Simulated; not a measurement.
# Bi2Pb3Se2S4, r2SCAN: a self-consistent calculation at fixed positions

Program: an electronic-structure code (development build), plane waves with its own PAW datasets. The cell is a known structure type with other elements put in, at an estimated volume. It was generated, and needn't be a real material.

## Input

Lengths are in Å, energies in eV and positions fractional. Keys for the starting density, mixing and convergence are left out.

```yaml
crystal:
  lattice:
    - [4.193794, 0.0, 0.0]
    - [-2.096897, 3.631942, 0.0]
    - [-2.096897, 1.210644, 20.142819]
  atoms:
    - { symbol: Bi, position: [0.05416, 0.94584, 0.16248] }
    - { symbol: Bi, position: [0.94584, 0.05416, 0.83752] }
    - { symbol: Pb, position: [0.77739, 0.22261, 0.33217] }
    - { symbol: Pb, position: [0.22261, 0.77739, 0.66783] }
    - { symbol: Pb, position: [0.5, 0.5, 0.5] }
    - { symbol: Se, position: [0.69161, 0.30839, 0.07483] }
    - { symbol: Se, position: [0.30839, 0.69161, 0.92517] }
    - { symbol: S, position: [0.41621, 0.58379, 0.24863] }
    - { symbol: S, position: [0.58379, 0.41621, 0.75137] }
    - { symbol: S, position: [0.13877, 0.86123, 0.41631] }
    - { symbol: S, position: [0.86123, 0.13877, 0.58369] }
kpoints:
  mp_grid: { grid: [5, 5, 1], shift: [0.0, 0.0, 0.0] }
magnetization:
  spin_polarized: false
scf:
  occupations: { method: fermi_dirac, width: 0.1407 }
  lower_state_search: "off"
hamiltonian:
  pseudopotentials: { kind: paw }
  xc: r2scan
basis:
  ecutwfc: 500
```

## Result

- Free energy: -75169.9444 eV per cell, -6833.6313 eV per atom (its zero depends on the PAW datasets)
- Energy extrapolated to zero smearing: -75169.9393 eV per cell
- Valence electrons: 128
- k-points at the start of the run: 9
- Spin: not polarised

Electrons near each atom are the smooth valence density's integral over a sphere (radii in Å: Bi 1.40, Pb 1.40, Se 1.40, S 1.32). The spheres may overlap, only waves up to 11 Å⁻¹ are summed, and the values aren't ionic charges.

| Atom | Electrons |
|---|---|
| Bi 1 | 12.56 |
| Bi 2 | 12.56 |
| Pb 3 | 11.86 |
| Pb 4 | 11.86 |
| Pb 5 | 11.85 |
| Se 6 | 14.81 |
| Se 7 | 14.81 |
| S 8 | 5.28 |
| S 9 | 5.28 |
| S 10 | 5.29 |
| S 11 | 5.29 |

Long-wave Fourier components of the smooth valence density, as its integral over the cell times exp(-iG·r), in electrons:

| h k l | d, Å | Re | Im |
|---|---|---|---|
| 0 0 1 | 20.143 | 6.25 | 0.00 |
| 0 0 2 | 10.071 | -0.40 | 0.00 |
| 0 0 3 | 6.714 | -8.99 | 0.00 |
| 0 0 4 | 5.036 | -16.9 | 0.00 |
| 0 0 5 | 4.029 | -22.8 | 0.00 |
| 0 1 0 | 3.625 | 1.55 | 0.00 |
| 1 -1 -1 | 3.625 | 1.55 | 0.00 |
| 1 0 0 | 3.625 | 1.55 | 0.00 |
| 0 1 1 | 3.606 | -9.07 | 0.00 |
| 1 -1 0 | 3.606 | -9.07 | 0.00 |
| 1 0 -1 | 3.606 | -9.07 | 0.00 |
| 0 1 -1 | 3.531 | 18.5 | 0.00 |
| 1 -1 -2 | 3.531 | 18.5 | 0.00 |
| 1 0 1 | 3.531 | 18.5 | 0.00 |

This state isn't known to be the ground state.
